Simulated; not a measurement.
# Cr4As4, PBE: a self-consistent calculation at fixed positions

Program: an electronic-structure code (development build), plane waves with its own PAW datasets. The cell is a known structure type with other elements put in, at an estimated volume. It was generated, and needn't be a real material.

## Input

Lengths are in Å, energies in eV and positions fractional. Keys for the starting density, mixing and convergence are left out.

```yaml
crystal:
  lattice:
    - [6.255914, 0.0, 0.0]
    - [0.0, 5.651386, 0.0]
    - [0.0, 0.0, 3.296467]
  atoms:
    - { symbol: Cr, position: [0.16, 0.0, 0.25] }
    - { symbol: Cr, position: [0.84, 0.0, 0.75] }
    - { symbol: Cr, position: [0.66, 0.5, 0.75] }
    - { symbol: Cr, position: [0.34, 0.5, 0.25] }
    - { symbol: As, position: [0.63, 0.2, 0.25] }
    - { symbol: As, position: [0.37, 0.8, 0.75] }
    - { symbol: As, position: [0.13, 0.3, 0.75] }
    - { symbol: As, position: [0.87, 0.7, 0.25] }
kpoints:
  mp_grid: { grid: [3, 3, 6], shift: [0.5, 0.5, 0.0] }
magnetization:
  spin_polarized: false
scf:
  occupations: { method: gaussian, width: 0.1143 }
  lower_state_search: "off"
hamiltonian:
  pseudopotentials: { kind: paw }
  xc: pbe
basis:
  ecutwfc: 420
```

## Result

- Free energy: -32934.8587 eV per cell, -4116.8573 eV per atom (its zero depends on the PAW datasets)
- Energy extrapolated to zero smearing: -32934.8258 eV per cell
- Valence electrons: 116
- k-points at the start of the run: 16
- Spin: not polarised

Electrons near each atom are the smooth valence density's integral over a sphere (radii in Å: Cr 1.40, As 1.40). The spheres may overlap, only waves up to 11 Å⁻¹ are summed, and the values aren't ionic charges.

| Atom | Electrons |
|---|---|
| Cr 1 | 13.88 |
| Cr 2 | 13.88 |
| Cr 3 | 13.88 |
| Cr 4 | 13.88 |
| As 5 | 14.48 |
| As 6 | 14.48 |
| As 7 | 14.48 |
| As 8 | 14.48 |

Long-wave Fourier components of the smooth valence density, as its integral over the cell times exp(-iG·r), in electrons:

| h k l | d, Å | Re | Im |
|---|---|---|---|
| 1 1 0 | 4.194 | 14.0 | 0.00 |
| 1 -1 0 | 4.194 | 14.0 | 0.00 |
| 2 0 0 | 3.128 | -18.9 | 0.00 |
| 1 0 1 | 2.916 | -2.41 | 0.00 |
| 1 0 -1 | 2.916 | 2.41 | 0.00 |
| 0 2 0 | 2.826 | 4.78 | 0.00 |
| 2 1 0 | 2.737 | -35.7 | 0.00 |
| 2 -1 0 | 2.737 | 35.7 | 0.00 |
| 1 1 1 | 2.592 | 23.5 | 0.00 |
| 1 1 -1 | 2.592 | -23.5 | 0.00 |
| 1 -1 1 | 2.592 | -23.5 | 0.00 |
| 1 -1 -1 | 2.592 | 23.5 | 0.00 |
| 1 2 0 | 2.575 | 15.4 | 0.00 |
| 1 -2 0 | 2.575 | -15.4 | 0.00 |

This state isn't known to be the ground state.
